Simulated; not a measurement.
# Sr6Si4Sn4, r2SCAN: a self-consistent calculation at fixed positions

Program: an electronic-structure code (development build), plane waves with its own PAW datasets. The cell is a known structure type with other elements put in, then strained and with its atoms displaced. It was generated, and needn't be a real material.

## Input

Lengths are in Å, energies in eV and positions fractional. Keys for the starting density, mixing and convergence are left out.

```yaml
crystal:
  lattice:
    - [9.578444, 0.201346, -0.14671]
    - [0.086562, 3.978428, 0.123596]
    - [-4.047175, 0.201854, 9.86869]
  atoms:
    - { symbol: Sr, position: [0.306667, 0.240796, 0.944328] }
    - { symbol: Sr, position: [0.676846, 0.733523, 0.040613] }
    - { symbol: Sr, position: [0.533603, 0.255379, 0.666213] }
    - { symbol: Sr, position: [0.483868, 0.735747, 0.332493] }
    - { symbol: Sr, position: [0.113622, 0.256921, 0.332077] }
    - { symbol: Sr, position: [0.881062, 0.754051, 0.646202] }
    - { symbol: Si, position: [0.764933, 0.263438, 0.367209] }
    - { symbol: Si, position: [0.237178, 0.768805, 0.64383] }
    - { symbol: Si, position: [0.903345, 0.228183, 0.945013] }
    - { symbol: Si, position: [0.093154, 0.804026, 0.050532] }
    - { symbol: Sn, position: [0.684957, 0.250024, 0.514394] }
    - { symbol: Sn, position: [0.329537, 0.787023, 0.487154] }
    - { symbol: Sn, position: [0.576439, 0.292781, 0.184271] }
    - { symbol: Sn, position: [0.42993, 0.726595, 0.82288] }
kpoints:
  mp_grid: { grid: [2, 5, 2], shift: [0.0, 0.5, 0.5] }
magnetization:
  spin_polarized: false
scf:
  occupations: { method: fermi_dirac }
  lower_state_search: "off"
hamiltonian:
  pseudopotentials: { kind: paw }
  xc: r2scan
basis:
  ecutwfc: 500
```

## Result

- Free energy: -48027.3695 eV per cell, -3430.5264 eV per atom (its zero depends on the PAW datasets)
- Energy extrapolated to zero smearing: -48027.2361 eV per cell
- Valence electrons: 132
- k-points at the start of the run: 10
- Spin: not polarised

Electrons near each atom are the smooth valence density's integral over a sphere (radii in Å: Sr 1.40, Si 1.40, Sn 1.40). The spheres may overlap, only waves up to 11 Å⁻¹ are summed, and the values aren't ionic charges.

| Atom | Electrons |
|---|---|
| Sr 1 | 8.21 |
| Sr 2 | 8.31 |
| Sr 3 | 8.41 |
| Sr 4 | 8.45 |
| Sr 5 | 8.12 |
| Sr 6 | 8.21 |
| Si 7 | 4.41 |
| Si 8 | 4.04 |
| Si 9 | 3.06 |
| Si 10 | 3.08 |
| Sn 11 | 13.22 |
| Sn 12 | 12.94 |
| Sn 13 | 12.99 |
| Sn 14 | 13.04 |

Long-wave Fourier components of the smooth valence density, as its integral over the cell times exp(-iG·r), in electrons:

| h k l | d, Å | Re | Im |
|---|---|---|---|
| 0 0 1 | 9.792 | -14.8 | 0.25 |
| 1 0 0 | 8.793 | -39.9 | 1.88 |
| 1 0 -1 | 8.398 | -3.71 | -1.61 |
| 1 0 1 | 5.543 | 5.63 | -2.20 |
| 1 0 -2 | 5.250 | -17.7 | 2.70 |
| 0 0 2 | 4.896 | 10.1 | 0.88 |
| 2 0 -1 | 4.778 | 33.8 | -0.90 |
| 2 0 0 | 4.397 | 2.10 | -1.53 |
| 2 0 -2 | 4.199 | -16.6 | 2.42 |
| 0 1 0 | 3.970 | -1.98 | -0.11 |
| 0 1 1 | 3.760 | -16.2 | 2.32 |
| 1 1 0 | 3.707 | 18.7 | -5.57 |
| 1 0 2 | 3.701 | 22.9 | -0.04 |
| 0 1 -1 | 3.604 | 9.75 | -1.56 |

This state isn't known to be the ground state.
